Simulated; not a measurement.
# In3W3Dy3, r2SCAN: a self-consistent calculation at fixed positions

Program: an electronic-structure code (development build), plane waves with its own PAW datasets. The cell is a known structure type with other elements put in, at an estimated volume. It was generated, and needn't be a real material.

## Input

Lengths are in Å, energies in eV and positions fractional. Keys for the starting density, mixing and convergence are left out.

```yaml
crystal:
  lattice:
    - [7.682419, 0.0, 0.0]
    - [-3.84121, 6.65317, 0.0]
    - [0.0, 0.0, 3.991361]
  atoms:
    - { symbol: In, position: [0.245, 0.0, 0.0] }
    - { symbol: In, position: [0.755, 0.755, 0.0] }
    - { symbol: In, position: [0.0, 0.245, 0.0] }
    - { symbol: W, position: [0.0, 0.0, 0.5] }
    - { symbol: W, position: [0.3333, 0.6667, 0.0] }
    - { symbol: W, position: [0.6667, 0.3333, 0.0] }
    - { symbol: Dy, position: [0.585, 0.0, 0.5] }
    - { symbol: Dy, position: [0.415, 0.415, 0.5] }
    - { symbol: Dy, position: [0.0, 0.585, 0.5] }
kpoints:
  mp_grid: { grid: [3, 3, 5], shift: [0.0, 0.0, 0.0] }
magnetization:
  spin_polarized: false
scf:
  occupations: { method: fermi_dirac }
  lower_state_search: standard
hamiltonian:
  pseudopotentials: { kind: paw }
  xc: r2scan
basis:
  ecutwfc: 500
```

## Result

- Free energy: -79862.3429 eV per cell, -8873.5937 eV per atom (its zero depends on the PAW datasets)
- Energy extrapolated to zero smearing: -79861.8922 eV per cell
- Valence electrons: 141
- k-points at the start of the run: 23 (the crystal's symmetry wasn't imposed)
- Spin: not polarised

Electrons near each atom are the smooth valence density's integral over a sphere (radii in Å: In 1.40, W 1.40, Dy 1.40). The spheres may overlap, only waves up to 11 Å⁻¹ are summed, and the values aren't ionic charges.

| Atom | Electrons |
|---|---|
| In 1 | 11.69 |
| In 2 | 11.69 |
| In 3 | 11.69 |
| W 4 | 12.51 |
| W 5 | 12.31 |
| W 6 | 12.31 |
| Dy 7 | 17.90 |
| Dy 8 | 17.90 |
| Dy 9 | 17.90 |

Long-wave Fourier components of the smooth valence density, as its integral over the cell times exp(-iG·r), in electrons:

| h k l | d, Å | Re | Im |
|---|---|---|---|
| 1 -1 0 | 6.653 | -0.73 | 0.00 |
| 0 1 0 | 6.653 | -0.72 | 0.00 |
| 1 0 0 | 6.653 | -0.72 | 0.00 |
| 0 0 1 | 3.991 | -7.42 | 0.00 |
| 1 -2 0 | 3.841 | 1.22 | 10.1 |
| 2 -1 0 | 3.841 | 1.22 | -10.1 |
| 1 1 0 | 3.841 | 1.22 | 10.1 |
| 1 -1 1 | 3.423 | 2.00 | 0.00 |
| 1 -1 -1 | 3.423 | 2.00 | 0.00 |
| 0 1 1 | 3.423 | 2.01 | 0.00 |
| 0 1 -1 | 3.423 | 2.01 | 0.00 |
| 1 0 1 | 3.423 | 2.01 | 0.00 |
| 1 0 -1 | 3.423 | 2.01 | 0.00 |
| 2 -2 0 | 3.327 | 18.3 | 0.00 |

This state isn't known to be the ground state.
